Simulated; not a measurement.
# Fe2O6Ba2, PBE +U: a self-consistent calculation at fixed positions

Program: an electronic-structure code (development build), plane waves with its own PAW datasets. The cell is a known structure type with other elements put in, at an estimated volume. It was generated, and needn't be a real material.

## Input

Lengths are in Å, energies in eV and positions fractional. Keys for the starting density, mixing and convergence are left out.

```yaml
crystal:
  lattice:
    - [3.90677372, 0.0, 0.0]
    - [0.0, 3.90677372, 0.0]
    - [0.0, 0.0, 7.81354744]
  atoms:
    - { symbol: Fe, position: [0.0, 0.0, 0.0], spin: 4.0 }
    - { symbol: Fe, position: [0.0, 0.0, 0.5], spin: 4.0 }
    - { symbol: O, position: [0.5, 0.0, 0.0] }
    - { symbol: O, position: [0.5, 0.0, 0.5] }
    - { symbol: O, position: [0.0, 0.5, 0.0] }
    - { symbol: O, position: [0.0, 0.5, 0.5] }
    - { symbol: O, position: [0.0, 0.0, 0.25] }
    - { symbol: O, position: [0.0, 0.0, 0.75] }
    - { symbol: Ba, position: [0.5, 0.5, 0.25] }
    - { symbol: Ba, position: [0.5, 0.5, 0.75] }
kpoints:
  mp_grid: { grid: [5, 5, 3], shift: [0.0, 0.0, 0.0] }
magnetization:
  spin_polarized: true
scf:
  occupations: { method: fermi_dirac, width: 0.0298 }
hamiltonian:
  pseudopotentials: { kind: paw }
  xc: pbe
  hubbard:
    projectors: all-electron-ortho-atomic
    sites: [{ species: Fe, l: d, u_eff: 1.7 }]
basis:
  ecutwfc: 420
```

## Result

- Free energy: -24266.4725 eV per cell, -2426.6473 eV per atom (its zero depends on the PAW datasets)
- Energy extrapolated to zero smearing: -24266.4692 eV per cell
- Valence electrons: 88
- k-points at the start of the run: 12
- Spin: collinear
- Total spin moment of the cell: about 7.6 μB

Electrons near each atom are the smooth valence density's integral over a sphere (radii in Å: Fe 1.40, O 0.95, Ba 1.40). The spheres may overlap, only waves up to 11 Å⁻¹ are summed, and the values aren't ionic charges. The spin moments are the program's own, from other spheres that don't overlap.

| Atom | Electrons | Spin moment, μB |
|---|---|---|
| Fe 1 | 16.35 | 3.08 |
| Fe 2 | 16.35 | 3.08 |
| O 3 | 5.66 | 0.12 |
| O 4 | 5.66 | 0.12 |
| O 5 | 5.66 | 0.12 |
| O 6 | 5.66 | 0.12 |
| O 7 | 5.67 | 0.14 |
| O 8 | 5.67 | 0.14 |
| Ba 9 | 7.49 | 0.01 |
| Ba 10 | 7.49 | 0.01 |

Long-wave Fourier components of the smooth valence density, as its integral over the cell times exp(-iG·r), in electrons:

| h k l | d, Å | Re | Im |
|---|---|---|---|
| 0 0 2 | 3.907 | 25.1 | 0.00 |
| 0 1 0 | 3.907 | 25.1 | 0.00 |
| 1 0 0 | 3.907 | 25.1 | 0.00 |
| 0 1 2 | 2.763 | 18.6 | 0.00 |
| 0 1 -2 | 2.763 | 18.6 | 0.00 |
| 1 0 2 | 2.763 | 18.6 | 0.00 |
| 1 0 -2 | 2.763 | 18.6 | 0.00 |
| 1 1 0 | 2.763 | 18.6 | 0.00 |
| 1 -1 0 | 2.763 | 18.6 | 0.00 |
| 1 1 2 | 2.256 | -5.86 | 0.00 |
| 1 1 -2 | 2.256 | -5.86 | 0.00 |
| 1 -1 2 | 2.256 | -5.86 | 0.00 |
| 1 -1 -2 | 2.256 | -5.86 | 0.00 |
| 0 0 4 | 1.953 | 35.3 | 0.00 |

This state isn't known to be the ground state.
